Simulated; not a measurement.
# Ho2B4P4, r2SCAN: a self-consistent calculation at fixed positions

Program: an electronic-structure code (development build), plane waves with its own PAW datasets. The cell is a known structure type with other elements put in, then strained and with its atoms displaced. It was generated, and needn't be a real material.

## Input

Lengths are in Å, energies in eV and positions fractional. Keys for the starting density, mixing and convergence are left out.

```yaml
crystal:
  lattice:
    - [5.968053, 0.045649, 0.030679]
    - [0.045649, 6.046297, 0.105315]
    - [0.020422, 0.070106, 4.024559]
  atoms:
    - { symbol: Ho, position: [0.99256, 0.00393, 0.988001] }
    - { symbol: Ho, position: [0.507681, 0.492892, 0.011059] }
    - { symbol: B, position: [0.35459, 0.86712, 0.500293] }
    - { symbol: B, position: [0.13522, 0.363787, 0.483] }
    - { symbol: B, position: [0.635953, 0.135871, 0.507632] }
    - { symbol: B, position: [0.860732, 0.642496, 0.507585] }
    - { symbol: P, position: [0.171825, 0.66977, 0.503563] }
    - { symbol: P, position: [0.339304, 0.161256, 0.491895] }
    - { symbol: P, position: [0.842559, 0.339144, 0.503836] }
    - { symbol: P, position: [0.66566, 0.833081, 0.482211] }
kpoints:
  mp_grid: { grid: [3, 3, 5], shift: [0.0, 0.5, 0.5] }
magnetization:
  spin_polarized: false
scf:
  occupations: { method: gaussian, width: 0.1199 }
  lower_state_search: standard
hamiltonian:
  pseudopotentials: { kind: paw }
  xc: r2scan
basis:
  ecutwfc: 500
```

## Result

- Free energy: -26318.0444 eV per cell, -2631.8044 eV per atom (its zero depends on the PAW datasets)
- Energy extrapolated to zero smearing: -26317.9197 eV per cell
- Valence electrons: 74
- k-points at the start of the run: 23
- Spin: not polarised

Electrons near each atom are the smooth valence density's integral over a sphere (radii in Å: Ho 1.40, B 1.15, P 1.39). The spheres may overlap, only waves up to 11 Å⁻¹ are summed, and the values aren't ionic charges.

| Atom | Electrons |
|---|---|
| Ho 1 | 18.98 |
| Ho 2 | 18.98 |
| B 3 | 3.76 |
| B 4 | 3.65 |
| B 5 | 3.62 |
| B 6 | 3.70 |
| P 7 | 5.65 |
| P 8 | 5.75 |
| P 9 | 5.68 |
| P 10 | 5.70 |

Long-wave Fourier components of the smooth valence density, as its integral over the cell times exp(-iG·r), in electrons:

| h k l | d, Å | Re | Im |
|---|---|---|---|
| 0 1 0 | 6.043 | 0.19 | -1.07 |
| 1 0 0 | 5.967 | 0.02 | 1.59 |
| 1 1 0 | 4.278 | 26.1 | 0.12 |
| 1 -1 0 | 4.215 | 25.8 | -0.49 |
| 0 0 1 | 4.023 | 12.8 | -0.25 |
| 0 1 1 | 3.404 | -0.16 | 0.85 |
| 1 0 1 | 3.351 | -0.17 | 3.75 |
| 1 0 -1 | 3.320 | 0.13 | -0.74 |
| 0 1 -1 | 3.296 | -0.08 | -3.14 |
| 0 2 0 | 3.022 | 22.9 | 0.64 |
| 2 0 0 | 2.984 | 22.6 | 0.14 |
| 1 1 1 | 2.978 | 31.1 | 0.88 |
| 1 -1 -1 | 2.935 | 30.6 | 0.05 |
| 1 1 -1 | 2.885 | 30.4 | -0.09 |

This state isn't known to be the ground state.
